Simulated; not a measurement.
# Be2O2Br2, r2SCAN: a self-consistent calculation at fixed positions

Program: an electronic-structure code (development build), plane waves with its own PAW datasets. The cell is a known structure type with other elements put in, at an estimated volume. It was generated, and needn't be a real material.

## Input

Lengths are in Å, energies in eV and positions fractional. Keys for the starting density, mixing and convergence are left out.

```yaml
crystal:
  lattice:
    - [3.577522, 0.0, 0.0]
    - [0.0, 3.577522, 0.0]
    - [0.0, 0.0, 6.734315]
  atoms:
    - { symbol: Be, position: [0.0, 0.5, 0.16] }
    - { symbol: Be, position: [0.5, 0.0, 0.84] }
    - { symbol: O, position: [0.0, 0.0, 0.0] }
    - { symbol: O, position: [0.5, 0.5, 0.0] }
    - { symbol: Br, position: [0.0, 0.5, 0.64] }
    - { symbol: Br, position: [0.5, 0.0, 0.36] }
kpoints:
  mp_grid: { grid: [5, 5, 3], shift: [0.0, 0.0, 0.5] }
magnetization:
  spin_polarized: false
scf:
  occupations: { method: fermi_dirac }
  lower_state_search: "off"
hamiltonian:
  pseudopotentials: { kind: paw }
  xc: r2scan
basis:
  ecutwfc: 500
```

## Result

- Free energy: -6905.7700 eV per cell, -1150.9617 eV per atom (its zero depends on the PAW datasets)
- Energy extrapolated to zero smearing: -6905.6626 eV per cell
- Valence electrons: 30
- k-points at the start of the run: 12
- Spin: not polarised

Electrons near each atom are the smooth valence density's integral over a sphere (radii in Å: Be 1.31, O 0.95, Br 1.40). The spheres may overlap, only waves up to 11 Å⁻¹ are summed, and the values aren't ionic charges.

| Atom | Electrons |
|---|---|
| Be 1 | 1.31 |
| Be 2 | 1.31 |
| O 3 | 5.48 |
| O 4 | 5.48 |
| Br 5 | 6.03 |
| Br 6 | 6.03 |

Long-wave Fourier components of the smooth valence density, as its integral over the cell times exp(-iG·r), in electrons:

| h k l | d, Å | Re | Im |
|---|---|---|---|
| 0 0 1 | 6.734 | 5.49 | 0.00 |
| 0 0 2 | 3.367 | 7.95 | 0.00 |
| 0 1 1 | 3.159 | 0.00 | -4.24 |
| 0 1 -1 | 3.159 | 0.00 | 4.24 |
| 1 0 1 | 3.159 | 0.00 | 4.24 |
| 1 0 -1 | 3.159 | 0.00 | -4.24 |
| 1 1 0 | 2.530 | 3.79 | 0.00 |
| 1 -1 0 | 2.530 | 3.79 | 0.00 |
| 0 1 2 | 2.452 | 0.00 | 3.80 |
| 0 1 -2 | 2.452 | 0.00 | -3.80 |
| 1 0 2 | 2.452 | 0.00 | -3.80 |
| 1 0 -2 | 2.452 | 0.00 | 3.80 |
| 1 1 1 | 2.368 | 9.17 | 0.00 |
| 1 1 -1 | 2.368 | 9.17 | 0.00 |

This state isn't known to be the ground state.
